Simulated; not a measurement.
# Ba3MgV2O9, r2SCAN: a self-consistent calculation at fixed positions

Program: an electronic-structure code (development build), plane waves with its own PAW datasets. The cell is a slab in vacuum. It was generated, and needn't be a real material.

## Input

Lengths are in Å, energies in eV and positions fractional. Keys for the starting density, mixing and convergence are left out.

```yaml
crystal:
  lattice:
    - [7.123922, 0.0, 0.0]
    - [0.006069, 5.799442, 0.0]
    - [0.0, 0.0, 21.22239209]
  atoms:
    - { symbol: Ba, position: [0.668516, 0.964714, 0.56163688] }
    - { symbol: Ba, position: [0.332927, 0.466023, 0.48102345] }
    - { symbol: Ba, position: [0.005438, 0.966747, 0.40095375] }
    - { symbol: Mg, position: [0.496612, 0.955706, 0.40052035] }
    - { symbol: V, position: [0.178139, 0.961703, 0.56226913] }
    - { symbol: V, position: [0.822611, 0.456712, 0.48023792] }
    - { symbol: O, position: [0.005965, 0.462774, 0.40258228] }
    - { symbol: O, position: [0.998148, 0.694408, 0.52294846] }
    - { symbol: O, position: [0.007718, 0.21554, 0.52127698] }
    - { symbol: O, position: [0.324492, 0.970633, 0.48299817] }
    - { symbol: O, position: [0.319331, 0.207541, 0.59947965] }
    - { symbol: O, position: [0.320988, 0.720831, 0.59917376] }
    - { symbol: O, position: [0.669921, 0.213328, 0.440248] }
    - { symbol: O, position: [0.677407, 0.45028, 0.55838707] }
    - { symbol: O, position: [0.675689, 0.709414, 0.44315557] }
kpoints:
  mp_grid: { grid: [3, 3, 1], shift: [0.5, 0.5, 0.0] }
magnetization:
  spin_polarized: false
scf:
  occupations: { method: cold, width: 0.0507 }
  lower_state_search: "off"
hamiltonian:
  pseudopotentials: { kind: paw }
  xc: r2scan
efield:
  axis: 3
  dipole_correction: true
basis:
  ecutwfc: 500
```

## Result

- Free energy: -30779.4410 eV per cell, -2051.9627 eV per atom (its zero depends on the PAW datasets)
- Energy extrapolated to zero smearing: -30779.4426 eV per cell
- Valence electrons: 120
- k-points at the start of the run: 5
- Spin: not polarised

Electrons near each atom are the smooth valence density's integral over a sphere (radii in Å: Ba 1.40, Mg 1.40, V 1.40, O 0.95). The spheres may overlap, only waves up to 11 Å⁻¹ are summed, and the values aren't ionic charges.

| Atom | Electrons |
|---|---|
| Ba 1 | 7.31 |
| Ba 2 | 7.35 |
| Ba 3 | 7.32 |
| Mg 4 | 8.98 |
| V 5 | 12.51 |
| V 6 | 12.52 |
| O 7 | 5.54 |
| O 8 | 5.57 |
| O 9 | 5.59 |
| O 10 | 5.65 |
| O 11 | 5.47 |
| O 12 | 5.48 |
| O 13 | 5.63 |
| O 14 | 5.52 |
| O 15 | 5.63 |

Long-wave Fourier components of the smooth valence density, as its integral over the cell times exp(-iG·r), in electrons:

| h k l | d, Å | Re | Im |
|---|---|---|---|
| 0 0 1 | 21.222 | -108 | -3.03 |
| 0 0 2 | 10.611 | 78.2 | 4.01 |
| 1 0 0 | 7.124 | 3.17 | -1.11 |
| 0 0 3 | 7.074 | -40.1 | -2.34 |
| 1 0 1 | 6.754 | 5.61 | -2.76 |
| 1 0 -1 | 6.754 | -12.7 | 2.15 |
| 1 0 2 | 5.915 | -10.7 | 6.34 |
| 1 0 -2 | 5.915 | 20.2 | 1.09 |
| 0 1 0 | 5.799 | 8.83 | 1.22 |
| 0 1 1 | 5.594 | -6.32 | 0.21 |
| 0 1 -1 | 5.594 | -6.08 | -1.48 |
| 0 0 4 | 5.306 | 6.67 | -0.89 |
| 0 1 2 | 5.089 | -0.01 | -3.55 |
| 0 1 -2 | 5.089 | -1.03 | 1.85 |

This state isn't known to be the ground state.
